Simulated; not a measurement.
# Gd2O2S, RPBE +U with spin-orbit coupling: a self-consistent calculation at fixed positions

Program: an electronic-structure code (development build), plane waves with its own PAW datasets. The cell is strained, with displaced atoms. It was generated, and needn't be a real material.

## Input

Lengths are in Å, energies in eV and positions fractional. Keys for the starting density, mixing and convergence are left out.

```yaml
crystal:
  lattice:
    - [3.945572, 0.000636, -0.037789]
    - [-1.972235, 3.429282, 0.019219]
    - [-0.065372, 0.000649, 6.918723]
  atoms:
    - { symbol: Gd, position: [0.400811, 0.706261, 0.272001], spin: 7, spin_axis: [-0.00945, 9.0e-05, 0.99996] }
    - { symbol: Gd, position: [0.661624, 0.32877, 0.695533], spin: -7, spin_axis: [-0.00945, 9.0e-05, 0.99996] }
    - { symbol: O, position: [0.337233, 0.637754, 0.64302] }
    - { symbol: O, position: [0.708585, 0.3613, 0.349947] }
    - { symbol: S, position: [0.953358, 0.959325, 0.95139] }
kpoints:
  mp_grid: { grid: [5, 5, 3], shift: [0.0, 0.0, 0.5] }
magnetization:
  noncollinear: true
  spin_orbit: true
scf:
  occupations: { method: gaussian, width: 0.0761 }
hamiltonian:
  pseudopotentials: { kind: paw_fr }
  xc: rpbe
  hubbard:
    projectors: all-electron-ortho-atomic
    sites: [{ species: Gd, l: f, u_eff: 5.69 }]
basis:
  ecutwfc: 420
```

## Result

- Free energy: -20759.7838 eV per cell, -4151.9568 eV per atom (its zero depends on the PAW datasets)
- Energy extrapolated to zero smearing: -20759.7838 eV per cell
- Valence electrons: 54
- k-points at the start of the run: 75
- Spin: spinor wavefunctions
- Total spin moment of the cell: about (0.0, 0.0, 0.0) μB

Electrons near each atom are the smooth valence density's integral over a sphere (radii in Å: Gd 1.40, O 0.95, S 1.32). The spheres may overlap, only waves up to 11 Å⁻¹ are summed, and the values aren't ionic charges. The spin moments are the program's own, under a smooth weight round each atom that overlaps its neighbours', so an atom can show some of a neighbour's spin and they needn't add up to the total.

| Atom | Electrons | Spin moment (x, y, z), μB |
|---|---|---|
| Gd 1 | 15.61 | -0.06, 0.00, 6.67 |
| Gd 2 | 15.76 | 0.06, 0.00, -6.66 |
| O 3 | 5.69 | 0.00, 0.00, -0.14 |
| O 4 | 5.69 | 0.00, 0.00, 0.08 |
| S 5 | 5.39 | 0.00, 0.00, -0.01 |

Eigenvalues of the Hubbard occupation matrices (spin and orbital together):

- Gd 1 4f: 0.00 0.00 0.00 0.01 0.01 0.01 0.01 1.00 1.00 1.00 1.00 1.00 1.00 1.00
- Gd 2 4f: 0.00 0.01 0.01 0.01 0.01 0.01 0.01 1.00 1.00 1.00 1.00 1.00 1.00 1.00

Long-wave Fourier components of the smooth valence density, as the integral over the cell of the density times exp(-iG·r), in electrons:

| h k l | d, Å | Re | Im |
|---|---|---|---|
| 0 0 1 | 6.918 | -9.33 | 0.77 |
| 0 0 2 | 3.459 | -20.0 | -2.42 |
| 0 1 0 | 3.430 | -11.9 | 1.74 |
| 1 0 0 | 3.420 | -16.2 | 4.63 |
| 1 -1 0 | 3.419 | -10.8 | 1.59 |
| 1 0 -1 | 3.086 | 16.1 | -4.70 |
| 1 -1 -1 | 3.086 | -4.47 | 0.80 |
| 0 1 1 | 3.073 | 21.5 | 1.28 |
| 0 1 -1 | 3.072 | -4.64 | 3.32 |
| 1 0 1 | 3.046 | -0.21 | 1.59 |
| 1 -1 1 | 3.045 | 19.3 | 1.73 |
| 1 0 -2 | 2.452 | 13.3 | -3.77 |
| 1 -1 -2 | 2.452 | 8.77 | -3.66 |
| 0 1 2 | 2.436 | 6.36 | 1.43 |

This state isn't known to be the ground state.
